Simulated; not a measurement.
# O8Te2Ni2, a composed functional: a self-consistent calculation at fixed positions

Program: an electronic-structure code (development build), plane waves with its own PAW datasets. The cell is a known structure type with other elements put in, at an estimated volume. It was generated, and needn't be a real material.

## Input

Lengths are in Å, energies in eV and positions fractional. Keys for the starting density, mixing and convergence are left out.

```yaml
crystal:
  lattice:
    - [2.81206442, 4.21081415, 0.0]
    - [2.81206442, -4.21081415, 0.0]
    - [0.0, 0.0, -6.60725818]
  atoms:
    - { symbol: O, position: [0.718, 0.772, 0.75] }
    - { symbol: O, position: [0.282, 0.228, 0.25] }
    - { symbol: O, position: [0.772, 0.718, 0.25] }
    - { symbol: O, position: [0.228, 0.282, 0.75] }
    - { symbol: O, position: [0.243, 0.757, 0.978] }
    - { symbol: O, position: [0.757, 0.243, 0.478] }
    - { symbol: O, position: [0.757, 0.243, 0.022] }
    - { symbol: O, position: [0.243, 0.757, 0.522] }
    - { symbol: Te, position: [0.354, 0.646, 0.75] }
    - { symbol: Te, position: [0.646, 0.354, 0.25] }
    - { symbol: Ni, position: [0.0, 0.0, 0.0] }
    - { symbol: Ni, position: [0.0, 0.0, 0.5] }
kpoints:
  mp_grid: { grid: [4, 4, 3], shift: [0.0, 0.0, 0.0] }
magnetization:
  spin_polarized: false
scf:
  occupations: { method: tetrahedron }
  lower_state_search: "off"
hamiltonian:
  pseudopotentials: { kind: paw }
  xc:
    exchange: { pbe: { weight: 1.0, kappa: 1.063, mu: 0.2741 } }
    correlation: pbe
basis:
  ecutwfc: 420
```

## Result

- Free energy: -30362.1924 eV per cell, -2530.1827 eV per atom (its zero depends on the PAW datasets)
- Valence electrons: 116
- k-points at the start of the run: 14
- Spin: not polarised

Electrons near each atom are the smooth valence density's integral over a sphere (radii in Å: O 0.95, Te 1.40, Ni 1.38). The spheres may overlap, only waves up to 11 Å⁻¹ are summed, and the values aren't ionic charges.

| Atom | Electrons |
|---|---|
| O 1 | 5.87 |
| O 2 | 5.87 |
| O 3 | 5.87 |
| O 4 | 5.87 |
| O 5 | 5.77 |
| O 6 | 5.77 |
| O 7 | 5.77 |
| O 8 | 5.77 |
| Te 9 | 16.36 |
| Te 10 | 16.36 |
| Ni 11 | 17.31 |
| Ni 12 | 17.31 |

Long-wave Fourier components of the smooth valence density, as its integral over the cell times exp(-iG·r), in electrons:

| h k l | d, Å | Re | Im |
|---|---|---|---|
| 0 1 0 | 4.677 | 16.9 | 0.00 |
| 1 0 0 | 4.677 | 16.9 | 0.00 |
| 1 -1 0 | 4.211 | 23.1 | 0.00 |
| 0 1 1 | 3.817 | -20.0 | 0.00 |
| 0 1 -1 | 3.817 | 20.0 | 0.00 |
| 1 0 1 | 3.817 | 20.0 | 0.00 |
| 1 0 -1 | 3.817 | -20.0 | 0.00 |
| 1 -1 1 | 3.551 | -26.2 | 0.00 |
| 1 -1 -1 | 3.551 | 26.2 | 0.00 |
| 0 0 2 | 3.304 | 7.71 | 0.00 |
| 1 1 0 | 2.812 | 43.2 | 0.00 |
| 0 1 2 | 2.698 | 37.1 | 0.00 |
| 0 1 -2 | 2.698 | 37.1 | 0.00 |
| 1 0 2 | 2.698 | 37.1 | 0.00 |

This state isn't known to be the ground state.
